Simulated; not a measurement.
# Tm2Se2F2, PBEsol +U: a self-consistent calculation at fixed positions

Program: an electronic-structure code (development build), plane waves with its own PAW datasets. The cell is a known structure type with other elements put in, at an estimated volume. It was generated, and needn't be a real material.

## Input

Lengths are in Å, energies in eV and positions fractional. Keys for the starting density, mixing and convergence are left out.

```yaml
crystal:
  lattice:
    - [3.969071, 0.0, 0.0]
    - [0.0, 3.969071, 0.0]
    - [0.0, 0.0, 7.097332]
  atoms:
    - { symbol: Tm, position: [0.25, 0.25, 0.18946] }
    - { symbol: Tm, position: [0.75, 0.75, 0.81054] }
    - { symbol: Se, position: [0.25, 0.25, 0.6328] }
    - { symbol: Se, position: [0.75, 0.75, 0.3672] }
    - { symbol: F, position: [0.75, 0.25, 0.0] }
    - { symbol: F, position: [0.25, 0.75, 0.0] }
kpoints:
  mp_grid: { grid: [5, 5, 3], shift: [0.0, 0.0, 0.5] }
magnetization:
  spin_polarized: false
scf:
  occupations: { method: fermi_dirac }
hamiltonian:
  pseudopotentials: { kind: paw }
  xc: pbesol
  hubbard:
    projectors: all-electron-ortho-atomic
    sites: [{ species: Tm, l: f, u_eff: 3.77 }]
basis:
  ecutwfc: 420
```

## Result

- Free energy: -38046.4280 eV per cell, -6341.0713 eV per atom (its zero depends on the PAW datasets)
- Energy extrapolated to zero smearing: -38046.2726 eV per cell
- Valence electrons: 92
- k-points at the start of the run: 38 (the crystal's symmetry wasn't imposed)
- Spin: not polarised

Electrons near each atom are the smooth valence density's integral over a sphere (radii in Å: Tm 1.40, Se 1.40, F 0.96). The spheres may overlap, only waves up to 11 Å⁻¹ are summed, and the values aren't ionic charges.

| Atom | Electrons |
|---|---|
| Tm 1 | 20.78 |
| Tm 2 | 20.78 |
| Se 3 | 14.94 |
| Se 4 | 14.94 |
| F 5 | 6.71 |
| F 6 | 6.71 |

Eigenvalues of the Hubbard occupation matrices (for one spin):

- Tm 1 4f: 0.30 1.00 1.00 1.00 1.00 1.00 1.00
- Tm 2 4f: 0.30 1.00 1.00 1.00 1.00 1.00 1.00

Long-wave Fourier components of the smooth valence density, as the integral over the cell of the density times exp(-iG·r), in electrons:

| h k l | d, Å | Re | Im |
|---|---|---|---|
| 0 0 1 | 7.097 | 9.01 | 0.00 |
| 0 0 2 | 3.549 | -15.6 | 0.00 |
| 0 1 1 | 3.464 | -13.9 | 0.00 |
| 0 1 -1 | 3.464 | 13.9 | 0.00 |
| 1 0 1 | 3.464 | -13.9 | 0.00 |
| 1 0 -1 | 3.464 | 13.9 | 0.00 |
| 1 1 0 | 2.807 | -40.5 | 0.00 |
| 1 -1 0 | 2.807 | 40.5 | 0.00 |
| 0 1 2 | 2.646 | -39.9 | 0.00 |
| 0 1 -2 | 2.646 | 39.9 | 0.00 |
| 1 0 2 | 2.646 | -39.9 | 0.00 |
| 1 0 -2 | 2.646 | 39.9 | 0.00 |
| 1 1 1 | 2.610 | 12.5 | 0.00 |
| 1 1 -1 | 2.610 | 12.5 | 0.00 |

This state isn't known to be the ground state. Spin polarisation was switched off, and a magnetic state may lie much lower.
